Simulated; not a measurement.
# Bi2Ba2Ag6, r2SCAN: a self-consistent calculation at fixed positions

Program: an electronic-structure code (development build), plane waves with its own PAW datasets. The cell is a known structure type with other elements put in, then strained and with its atoms displaced. It was generated, and needn't be a real material.

## Input

Lengths are in Å, energies in eV and positions fractional. Keys for the starting density, mixing and convergence are left out.

```yaml
crystal:
  lattice:
    - [-0.148279, 6.960517, 0.09014]
    - [3.538169, -3.491, 4.839768]
    - [3.459849, 3.341616, -4.869644]
  atoms:
    - { symbol: Bi, position: [0.018647, 0.008093, 0.960272] }
    - { symbol: Bi, position: [0.500607, 0.501716, 0.509015] }
    - { symbol: Ba, position: [0.236036, 0.75975, 0.265555] }
    - { symbol: Ba, position: [0.760971, 0.263212, 0.75013] }
    - { symbol: Ag, position: [0.217339, 0.24089, 0.33566] }
    - { symbol: Ag, position: [0.294415, 0.739891, 0.68738] }
    - { symbol: Ag, position: [0.76272, 0.762736, 0.698314] }
    - { symbol: Ag, position: [0.69112, 0.241613, 0.328582] }
    - { symbol: Ag, position: [0.206215, 0.317561, 0.839183] }
    - { symbol: Ag, position: [0.701382, 0.668264, 0.208264] }
kpoints:
  mp_grid: { grid: [3, 3, 3], shift: [0.0, 0.5, 0.5] }
magnetization:
  spin_polarized: false
scf:
  occupations: { method: fermi_dirac }
  lower_state_search: "off"
hamiltonian:
  pseudopotentials: { kind: paw }
  xc: r2scan
basis:
  ecutwfc: 500
```

## Result

- Free energy: -82364.1269 eV per cell, -8236.4127 eV per atom (its zero depends on the PAW datasets)
- Energy extrapolated to zero smearing: -82364.0285 eV per cell
- Valence electrons: 164
- k-points at the start of the run: 14
- Spin: not polarised

Electrons near each atom are the smooth valence density's integral over a sphere (radii in Å: Bi 1.40, Ba 1.40, Ag 1.40). The spheres may overlap, only waves up to 11 Å⁻¹ are summed, and the values aren't ionic charges.

| Atom | Electrons |
|---|---|
| Bi 1 | 13.37 |
| Bi 2 | 14.19 |
| Ba 3 | 7.42 |
| Ba 4 | 7.43 |
| Ag 5 | 18.43 |
| Ag 6 | 18.47 |
| Ag 7 | 18.61 |
| Ag 8 | 18.38 |
| Ag 9 | 18.59 |
| Ag 10 | 18.31 |

Long-wave Fourier components of the smooth valence density, as its integral over the cell times exp(-iG·r), in electrons:

| h k l | d, Å | Re | Im |
|---|---|---|---|
| 1 0 0 | 5.741 | -5.35 | -1.70 |
| 0 0 1 | 5.720 | -16.2 | 3.97 |
| 0 1 0 | 5.663 | -13.2 | -1.19 |
| 1 -1 1 | 5.603 | -9.73 | 2.81 |
| 1 -1 0 | 5.039 | 40.2 | 8.14 |
| 0 1 -1 | 4.898 | 35.3 | -2.93 |
| 1 0 1 | 4.830 | 40.2 | 6.65 |
| 1 0 -1 | 3.559 | 6.44 | -11.4 |
| 0 1 1 | 3.497 | -6.65 | 1.18 |
| 2 -1 1 | 3.477 | -1.84 | 10.6 |
| 1 -2 1 | 3.467 | 0.14 | 4.19 |
| 1 1 0 | 3.457 | 2.45 | -8.95 |
| 1 -1 2 | 3.421 | 3.89 | 4.10 |
| 1 -1 -1 | 3.042 | 24.1 | 3.07 |

This state isn't known to be the ground state.
